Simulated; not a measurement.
# Ni3V, PBE: a self-consistent calculation at fixed positions

Program: an electronic-structure code (development build), plane waves with its own PAW datasets. The cell is a known structure type with other elements put in, then strained and with its atoms displaced. It was generated, and needn't be a real material.

## Input

Lengths are in Å, energies in eV and positions fractional. Keys for the starting density, mixing and convergence are left out.

```yaml
crystal:
  lattice:
    - [-0.008177, 3.630612, -0.023438]
    - [3.450279, -0.008177, -0.036864]
    - [1.758937, 1.835305, -3.733337]
  atoms:
    - { symbol: Ni, position: [0.697045, 0.227047, 0.476752] }
    - { symbol: Ni, position: [0.262279, 0.731819, 0.480475] }
    - { symbol: V, position: [0.982517, 0.96835, 0.986801] }
    - { symbol: Ni, position: [0.466471, 0.469552, 0.04222] }
kpoints:
  mp_grid: { grid: [6, 6, 5], shift: [0.0, 0.5, 0.5] }
magnetization:
  spin_polarized: false
scf:
  occupations: { method: cold, width: 0.104 }
  lower_state_search: "off"
hamiltonian:
  pseudopotentials: { kind: paw }
  xc: pbe
basis:
  ecutwfc: 420
```

## Result

- Free energy: -20432.0338 eV per cell, -5108.0085 eV per atom (its zero depends on the PAW datasets)
- Energy extrapolated to zero smearing: -20432.0342 eV per cell
- Valence electrons: 67
- k-points at the start of the run: 90
- Spin: not polarised

Electrons near each atom are the smooth valence density's integral over a sphere (radii in Å: Ni 1.38, V 1.40). The spheres may overlap, only waves up to 11 Å⁻¹ are summed, and the values aren't ionic charges.

| Atom | Electrons |
|---|---|
| Ni 1 | 18.03 |
| Ni 2 | 18.03 |
| V 3 | 12.48 |
| Ni 4 | 18.04 |

Long-wave Fourier components of the smooth valence density, as the integral over the cell of the density times exp(-iG·r), in electrons:

| h k l | d, Å | Re | Im |
|---|---|---|---|
| 0 0 1 | 3.702 | -5.64 | -7.10 |
| 1 0 1 | 3.277 | 0.42 | 4.05 |
| 1 0 0 | 3.243 | -10.8 | -2.71 |
| 0 1 1 | 3.152 | -6.36 | 3.24 |
| 0 1 0 | 3.102 | -4.84 | -0.87 |
| 1 -1 0 | 2.507 | -4.75 | -0.37 |
| 1 1 1 | 2.495 | -3.34 | -4.73 |
| 1 1 2 | 2.092 | 34.2 | 11.9 |
| 1 -1 -1 | 2.082 | 37.1 | -0.86 |
| 1 -1 1 | 2.070 | 37.1 | 0.15 |
| 1 0 2 | 2.054 | -8.97 | 3.07 |
| 1 1 0 | 2.046 | 35.3 | 11.2 |
| 1 0 -1 | 2.029 | 0.40 | -4.70 |
| 0 1 2 | 2.027 | -3.84 | 5.89 |

This state isn't known to be the ground state. Spin polarisation was switched off, and a magnetic state may lie much lower.
